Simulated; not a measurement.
# Cm2Si4, PBE: a self-consistent calculation at fixed positions

Program: an electronic-structure code (development build), plane waves with its own PAW datasets. The cell is strained, with displaced atoms. It was generated, and needn't be a real material.

## Input

Lengths are in Å, energies in eV and positions fractional. Keys for the starting density, mixing and convergence are left out.

```yaml
crystal:
  lattice:
    - [-0.004195, 4.029832, -0.035857]
    - [4.090652, -0.004195, -0.0045]
    - [2.051019, 2.074888, -6.81168]
  atoms:
    - { symbol: Cm, position: [0.959809, 0.042829, 0.981625] }
    - { symbol: Cm, position: [0.763858, 0.210764, 0.504651] }
    - { symbol: Si, position: [0.452374, 0.431003, 0.112283] }
    - { symbol: Si, position: [0.143023, 0.650331, 0.711029] }
    - { symbol: Si, position: [0.281628, 0.867072, 0.332726] }
    - { symbol: Si, position: [0.628602, 0.641091, 0.80088] }
kpoints:
  mp_grid: { grid: [5, 5, 3], shift: [0.5, 0.0, 0.0] }
magnetization:
  spin_polarized: false
scf:
  occupations: { method: fermi_dirac }
  lower_state_search: "off"
hamiltonian:
  pseudopotentials: { kind: paw }
  xc: pbe
basis:
  ecutwfc: 420
```

## Result

- Free energy: -34924.8071 eV per cell, -5820.8012 eV per atom (its zero depends on the PAW datasets)
- Energy extrapolated to zero smearing: -34924.2548 eV per cell
- Valence electrons: 52
- k-points at the start of the run: 38
- Spin: not polarised

Electrons near each atom are the smooth valence density's integral over a sphere (radii in Å: Cm 1.40, Si 1.40). The spheres may overlap, only waves up to 11 Å⁻¹ are summed, and the values aren't ionic charges.

| Atom | Electrons |
|---|---|
| Cm 1 | 15.65 |
| Cm 2 | 15.57 |
| Si 3 | 3.66 |
| Si 4 | 4.01 |
| Si 5 | 3.39 |
| Si 6 | 4.29 |

Long-wave Fourier components of the smooth valence density, as its integral over the cell times exp(-iG·r), in electrons:

| h k l | d, Å | Re | Im |
|---|---|---|---|
| 0 0 1 | 6.791 | 0.99 | 3.57 |
| 0 1 1 | 3.919 | 4.96 | 6.44 |
| 0 1 0 | 3.914 | 11.9 | -11.3 |
| 1 0 1 | 3.882 | 6.08 | -4.89 |
| 1 0 0 | 3.844 | 10.4 | 12.5 |
| 0 0 2 | 3.395 | 18.2 | 1.88 |
| 0 1 2 | 3.039 | 10.8 | -10.4 |
| 1 0 2 | 3.037 | 9.61 | 14.9 |
| 0 1 -1 | 3.032 | 6.31 | 6.25 |
| 1 0 -1 | 2.983 | 8.81 | -8.24 |
| 1 -1 0 | 2.874 | -0.53 | 7.00 |
| 1 1 1 | 2.868 | -0.04 | -0.83 |
| 1 -1 1 | 2.657 | 15.2 | 2.17 |
| 1 1 2 | 2.655 | 18.0 | 2.65 |

This state isn't known to be the ground state.
